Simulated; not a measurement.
# NdBr2, revPBE0: a self-consistent calculation at fixed positions

Program: an electronic-structure code (development build), plane waves with its own PAW datasets. The system is an isolated atom, molecule or cluster in a periodic box.

## Input

Lengths are in Å, energies in eV and positions fractional. Keys for the starting density, mixing and convergence are left out.

```yaml
crystal:
  lattice:
    - [12.539557, 0.0, 0.0]
    - [0.0, 12.539557, 0.0]
    - [0.0, 0.0, 12.539557]
  atoms:
    - { symbol: Nd, position: [0.5, 0.5, 0.5], spin: 3 }
    - { symbol: Br, position: [0.710948555, 0.5, 0.646341451] }
    - { symbol: Br, position: [0.289051445, 0.5, 0.646341451] }
kpoints:
  mp_grid: { grid: [1, 1, 1], shift: [0, 0, 0] }
magnetization:
  spin_polarized: true
scf:
  occupations: { method: fermi_dirac, width: 0.0445 }
hamiltonian:
  pseudopotentials: { kind: paw }
  xc: revpbe0
basis:
  ecutwfc: 420
```

## Result

- Free energy: -12917.5504 eV per cell, -4305.8501 eV per atom (its zero depends on the PAW datasets)
- Energy extrapolated to zero smearing: -12917.5504 eV per cell
- Valence electrons: 28
- k-points at the start of the run: 1
- Spin: collinear
- Total spin moment of the cell: about 4.0 μB

Electrons near each atom are the smooth valence density's integral over a sphere (radii in Å: Nd 1.40, Br 1.40). The spheres may overlap, only waves up to 11 Å⁻¹ are summed, and the values aren't ionic charges. The spin moments are the program's own, from other spheres that don't overlap.

| Atom | Electrons | Spin moment, μB |
|---|---|---|
| Nd 1 | 11.54 | 3.94 |
| Br 2 | 6.02 | -0.02 |
| Br 3 | 6.02 | -0.02 |

Long-wave Fourier components of the smooth valence density, as its integral over the cell times exp(-iG·r), in electrons:

| h k l | d, Å | Re | Im |
|---|---|---|---|
| 0 0 1 | 12.540 | -21.1 | 11.4 |
| 0 1 0 | 12.540 | -26.7 | 0.00 |
| 1 0 0 | 12.540 | -15.8 | 0.00 |
| 0 1 1 | 8.867 | 20.1 | -10.8 |
| 0 1 -1 | 8.867 | 20.1 | 10.8 |
| 1 0 1 | 8.867 | 13.8 | -2.79 |
| 1 0 -1 | 8.867 | 13.8 | 2.79 |
| 1 1 0 | 8.867 | 15.2 | 0.00 |
| 1 -1 0 | 8.867 | 15.2 | 0.00 |
| 1 1 1 | 7.240 | -13.3 | 2.62 |
| 1 1 -1 | 7.240 | -13.3 | -2.62 |
| 1 -1 1 | 7.240 | -13.3 | 2.62 |
| 1 -1 -1 | 7.240 | -13.3 | -2.62 |
| 0 0 2 | 6.270 | 7.95 | -11.8 |

This state isn't known to be the ground state.
